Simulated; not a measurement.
# CoW2B2, PBE: a self-consistent calculation at fixed positions

Program: an electronic-structure code (development build), plane waves with its own PAW datasets. The cell is strained, with displaced atoms. It was generated, and needn't be a real material.

## Input

Lengths are in Å, energies in eV and positions fractional. Keys for the starting density, mixing and convergence are left out.

```yaml
crystal:
  lattice:
    - [-0.004068, 0.004382, 3.224864]
    - [3.571498, -2.304554, 1.604755]
    - [3.573901, 2.301973, -1.613815]
  atoms:
    - { symbol: Co, position: [0.002478, 0.997953, 0.001915], spin: 3.0 }
    - { symbol: W, position: [0.50623, 0.710464, 0.705771], spin: 1.0 }
    - { symbol: W, position: [0.498522, 0.296497, 0.289974], spin: 1.0 }
    - { symbol: B, position: [0.79185, 0.712684, 0.288051] }
    - { symbol: B, position: [0.186906, 0.312986, 0.689563] }
kpoints:
  mp_grid: { grid: [7, 5, 5], shift: [0.5, 0.0, 0.5] }
magnetization:
  spin_polarized: true
scf:
  occupations: { method: fermi_dirac }
hamiltonian:
  pseudopotentials: { kind: paw }
  xc: pbe
basis:
  ecutwfc: 420
```

## Result

- Free energy: -26209.8636 eV per cell, -5241.9727 eV per atom (its zero depends on the PAW datasets)
- Energy extrapolated to zero smearing: -26209.8179 eV per cell
- Valence electrons: 51
- k-points at the start of the run: 88
- Spin: collinear, with every site's spin moment under 0.01 μB

Electrons near each atom are the smooth valence density's integral over a sphere (radii in Å: Co 1.39, W 1.40, B 1.15). The spheres may overlap, only waves up to 11 Å⁻¹ are summed, and the values aren't ionic charges.

| Atom | Electrons |
|---|---|
| Co 1 | 17.54 |
| W 2 | 12.67 |
| W 3 | 12.67 |
| B 4 | 3.21 |
| B 5 | 3.19 |

Long-wave Fourier components of the smooth valence density, as its integral over the cell times exp(-iG·r), in electrons:

| h k l | d, Å | Re | Im |
|---|---|---|---|
| 0 1 0 | 3.876 | 7.95 | 0.39 |
| 0 0 1 | 3.873 | 8.08 | -0.32 |
| 0 1 1 | 3.573 | 2.14 | 0.10 |
| 1 0 -1 | 2.942 | 13.9 | -0.15 |
| 1 1 0 | 2.937 | 13.3 | -0.12 |
| 1 0 0 | 2.646 | 0.05 | 0.06 |
| 1 1 -1 | 2.639 | 0.01 | 0.68 |
| 0 1 -1 | 2.305 | 19.4 | 0.14 |
| 1 -1 -1 | 2.129 | 17.8 | -0.18 |
| 1 0 -2 | 2.124 | 17.8 | -0.25 |
| 1 1 1 | 2.124 | 18.0 | -0.30 |
| 1 2 0 | 2.121 | 17.9 | -0.37 |
| 0 2 1 | 2.117 | 15.8 | -0.01 |
| 0 1 2 | 2.115 | 15.8 | -0.11 |

This state isn't known to be the ground state.
